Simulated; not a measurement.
# SbMn3N, PBE with spin-orbit coupling: a self-consistent calculation at fixed positions

Program: an electronic-structure code (development build), plane waves with its own PAW datasets. The cell is a known structure type with other elements put in, at an estimated volume. It was generated, and needn't be a real material.

## Input

Lengths are in Å, energies in eV and positions fractional. Keys for the starting density, mixing and convergence are left out.

```yaml
crystal:
  lattice:
    - [4.107932, 0.0, 0.0]
    - [0.0, 4.107932, 0.0]
    - [0.0, 0.0, 4.107932]
  atoms:
    - { symbol: Sb, position: [0.0, 0.0, 0.0] }
    - { symbol: Mn, position: [0.0, 0.5, 0.5], spin: 4.5, spin_axis: [0.0, 0.0, 1.0] }
    - { symbol: Mn, position: [0.5, 0.0, 0.5], spin: -4.5, spin_axis: [0.0, 0.0, 1.0] }
    - { symbol: Mn, position: [0.5, 0.5, 0.0], spin: 4.5, spin_axis: [0.0, 0.0, 1.0] }
    - { symbol: "N", position: [0.5, 0.5, 0.5] }
kpoints:
  mp_grid: { grid: [5, 5, 5], shift: [0.0, 0.0, 0.0] }
magnetization:
  noncollinear: true
  spin_orbit: true
scf:
  occupations: { method: fermi_dirac }
hamiltonian:
  pseudopotentials: { kind: paw_fr }
  xc: pbe
basis:
  ecutwfc: 420
```

## Result

- Free energy: -18568.4357 eV per cell, -3713.6871 eV per atom (its zero depends on the PAW datasets)
- Energy extrapolated to zero smearing: -18568.3815 eV per cell
- Valence electrons: 65
- k-points at the start of the run: 27
- Spin: spinor wavefunctions
- Total spin moment of the cell: about (0.0, 0.0, 3.0) μB

Electrons near each atom are the smooth valence density's integral over a sphere (radii in Å: Sb 1.40, Mn 1.40, N 1.02). The spheres may overlap, only waves up to 11 Å⁻¹ are summed, and the values aren't ionic charges. The spin moments are the program's own, under a smooth weight round each atom that overlaps its neighbours', so an atom can show some of a neighbour's spin and they needn't add up to the total.

| Atom | Electrons | Spin moment (x, y, z), μB |
|---|---|---|
| Sb 1 | 13.24 | 0.00, 0.00, -0.01 |
| Mn 2 | 14.58 | 0.00, 0.00, 2.87 |
| Mn 3 | 14.57 | 0.00, 0.00, -2.95 |
| Mn 4 | 14.58 | 0.00, 0.00, 2.87 |
| N 5 | 4.98 | 0.00, 0.00, 0.14 |

Long-wave Fourier components of the smooth valence density, as its integral over the cell times exp(-iG·r), in electrons:

| h k l | d, Å | Re | Im |
|---|---|---|---|
| 0 0 1 | 4.108 | -5.14 | 0.00 |
| 0 1 0 | 4.108 | -5.19 | 0.00 |
| 1 0 0 | 4.108 | -5.14 | 0.00 |
| 0 1 1 | 2.905 | 1.72 | 0.00 |
| 0 1 -1 | 2.905 | 1.72 | 0.00 |
| 1 0 1 | 2.905 | 1.73 | 0.00 |
| 1 0 -1 | 2.905 | 1.73 | 0.00 |
| 1 1 0 | 2.905 | 1.72 | 0.00 |
| 1 -1 0 | 2.905 | 1.72 | 0.00 |
| 1 1 1 | 2.372 | 30.8 | 0.00 |
| 1 1 -1 | 2.372 | 30.8 | 0.00 |
| 1 -1 1 | 2.372 | 30.8 | 0.00 |
| 1 -1 -1 | 2.372 | 30.8 | 0.00 |
| 0 0 2 | 2.054 | 31.3 | 0.00 |

This state isn't known to be the ground state.
